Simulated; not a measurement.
# Rb3CsSn2As4, HSE06: a self-consistent calculation at fixed positions

Program: an electronic-structure code (development build), plane waves with its own PAW datasets. The cell is a crystal's, with a point defect. It was generated, and needn't be a real material.

## Input

Lengths are in Å, energies in eV and positions fractional. Keys for the starting density, mixing and convergence are left out.

```yaml
crystal:
  lattice:
    - [-0.071352, 0.139872, 6.994215]
    - [7.03203, -3.493843, 3.350199]
    - [7.331891, 3.922229, -3.493828]
  atoms:
    - { symbol: Rb, position: [0.333126, 0.001836, 0.699813] }
    - { symbol: Rb, position: [0.639552, 0.9989, 0.301907] }
    - { symbol: Cs, position: [0.15971, 0.688701, 0.02708] }
    - { symbol: Rb, position: [0.806355, 0.326014, 0.965589] }
    - { symbol: Sn, position: [0.225178, 0.520813, 0.474015] }
    - { symbol: Sn, position: [0.775555, 0.495364, 0.489321] }
    - { symbol: As, position: [0.330998, 0.787067, 0.435875] }
    - { symbol: As, position: [0.702852, 0.210225, 0.590192] }
    - { symbol: As, position: [0.183683, 0.432753, 0.8037] }
    - { symbol: As, position: [0.783675, 0.588727, 0.200873] }
kpoints:
  mp_grid: { grid: [2, 2, 2], shift: [0, 0, 0] }
magnetization:
  spin_polarized: false
scf:
  occupations: { method: fermi_dirac }
hamiltonian:
  pseudopotentials: { kind: paw }
  xc: hse06
basis:
  ecutwfc: 420
```

## Result

The hybrid ran on the mesh above. Its free energy and density were then corrected to a 4×3×3 mesh, by adding the change that a PBE run showed between the two meshes.

- Free energy: -46974.4770 eV per cell, -4697.4477 eV per atom (its zero depends on the PAW datasets)
- Valence electrons: 124
- k-points at the start of the run: 8
- Spin: not polarised

Electrons near each atom are the smooth valence density's integral over a sphere (radii in Å: Rb 1.40, Cs 1.40, Sn 1.40, As 1.40). The spheres may overlap, only waves up to 11 Å⁻¹ are summed, and the values aren't ionic charges.

| Atom | Electrons |
|---|---|
| Rb 1 | 7.45 |
| Rb 2 | 7.46 |
| Cs 3 | 6.71 |
| Rb 4 | 7.46 |
| Sn 5 | 12.14 |
| Sn 6 | 12.26 |
| As 7 | 13.97 |
| As 8 | 13.99 |
| As 9 | 13.87 |
| As 10 | 14.06 |

Long-wave Fourier components of the smooth valence density, as its integral over the cell times exp(-iG·r), in electrons:

| h k l | d, Å | Re | Im |
|---|---|---|---|
| 0 1 1 | 7.171 | 28.1 | 0.34 |
| 0 0 1 | 6.848 | -30.6 | -0.46 |
| 0 1 0 | 6.514 | -33.1 | 2.71 |
| 1 0 -1 | 6.338 | -3.39 | -2.52 |
| 1 1 0 | 6.229 | 0.70 | -3.25 |
| 1 0 0 | 5.234 | -0.60 | 2.42 |
| 1 1 -1 | 5.025 | -1.17 | -0.47 |
| 1 1 1 | 4.280 | -23.4 | 5.02 |
| 1 0 -2 | 4.228 | -23.4 | -2.10 |
| 1 -1 -1 | 4.177 | 29.3 | 1.64 |
| 0 1 2 | 4.153 | -21.4 | -4.18 |
| 1 2 0 | 4.011 | 24.6 | -3.26 |
| 1 -1 -2 | 3.987 | -1.19 | 2.55 |
| 0 2 1 | 3.931 | -21.1 | 1.44 |

This state isn't known to be the ground state.
